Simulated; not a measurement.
# Ag2O2Ni, PBE: a self-consistent calculation at fixed positions

Program: an electronic-structure code (development build), plane waves with its own PAW datasets. The cell is disordered. It was generated, and needn't be a real material.

## Input

Lengths are in Å, energies in eV and positions fractional. Keys for the starting density, mixing and convergence are left out.

```yaml
crystal:
  lattice:
    - [3.603491, -0.24095, 0.010106]
    - [-0.156673, 4.134963, -0.670152]
    - [-0.064437, -0.048841, 4.177245]
  atoms:
    - { symbol: Ag, position: [0.274773, 0.227215, 0.062166] }
    - { symbol: Ag, position: [0.980544, 0.535146, 0.61197] }
    - { symbol: O, position: [0.741811, 0.071551, 0.751961] }
    - { symbol: O, position: [0.326901, 0.982918, 0.536159] }
    - { symbol: Ni, position: [0.723473, 0.807959, 0.157852] }
kpoints:
  mp_grid: { grid: [5, 5, 5], shift: [0.5, 0.5, 0.5] }
magnetization:
  spin_polarized: false
scf:
  occupations: { method: fermi_dirac }
  lower_state_search: "off"
hamiltonian:
  pseudopotentials: { kind: paw }
  xc: pbe
basis:
  ecutwfc: 420
```

## Result

- Free energy: -22147.5556 eV per cell, -4429.5111 eV per atom (its zero depends on the PAW datasets)
- Energy extrapolated to zero smearing: -22147.4675 eV per cell
- Valence electrons: 68
- k-points at the start of the run: 63
- Spin: not polarised

Electrons near each atom are the smooth valence density's integral over a sphere (radii in Å: Ag 1.40, O 0.95, Ni 1.38). The spheres may overlap, only waves up to 11 Å⁻¹ are summed, and the values aren't ionic charges.

| Atom | Electrons |
|---|---|
| Ag 1 | 18.22 |
| Ag 2 | 18.14 |
| O 3 | 5.51 |
| O 4 | 5.48 |
| Ni 5 | 17.43 |

Long-wave Fourier components of the smooth valence density, as the integral over the cell of the density times exp(-iG·r), in electrons:

| h k l | d, Å | Re | Im |
|---|---|---|---|
| 0 0 1 | 4.115 | 5.97 | -2.66 |
| 0 1 0 | 4.106 | 2.41 | 1.04 |
| 1 0 0 | 3.591 | 6.97 | 2.72 |
| 0 1 -1 | 3.196 | 3.99 | 0.54 |
| 1 -1 0 | 2.859 | 7.30 | -0.77 |
| 1 0 -1 | 2.747 | -12.0 | -10.7 |
| 0 1 1 | 2.684 | 14.4 | -13.6 |
| 1 0 1 | 2.666 | -7.61 | 8.13 |
| 1 1 0 | 2.570 | -34.3 | 3.63 |
| 1 -1 1 | 2.462 | 28.5 | -15.1 |
| 1 1 -1 | 2.319 | -5.55 | -4.25 |
| 1 -1 -1 | 2.248 | 19.2 | 25.5 |
| 1 1 1 | 2.063 | -7.08 | 11.0 |
| 0 0 2 | 2.057 | 2.99 | -25.9 |

This state isn't known to be the ground state. Spin polarisation was switched off, and a magnetic state may lie much lower.
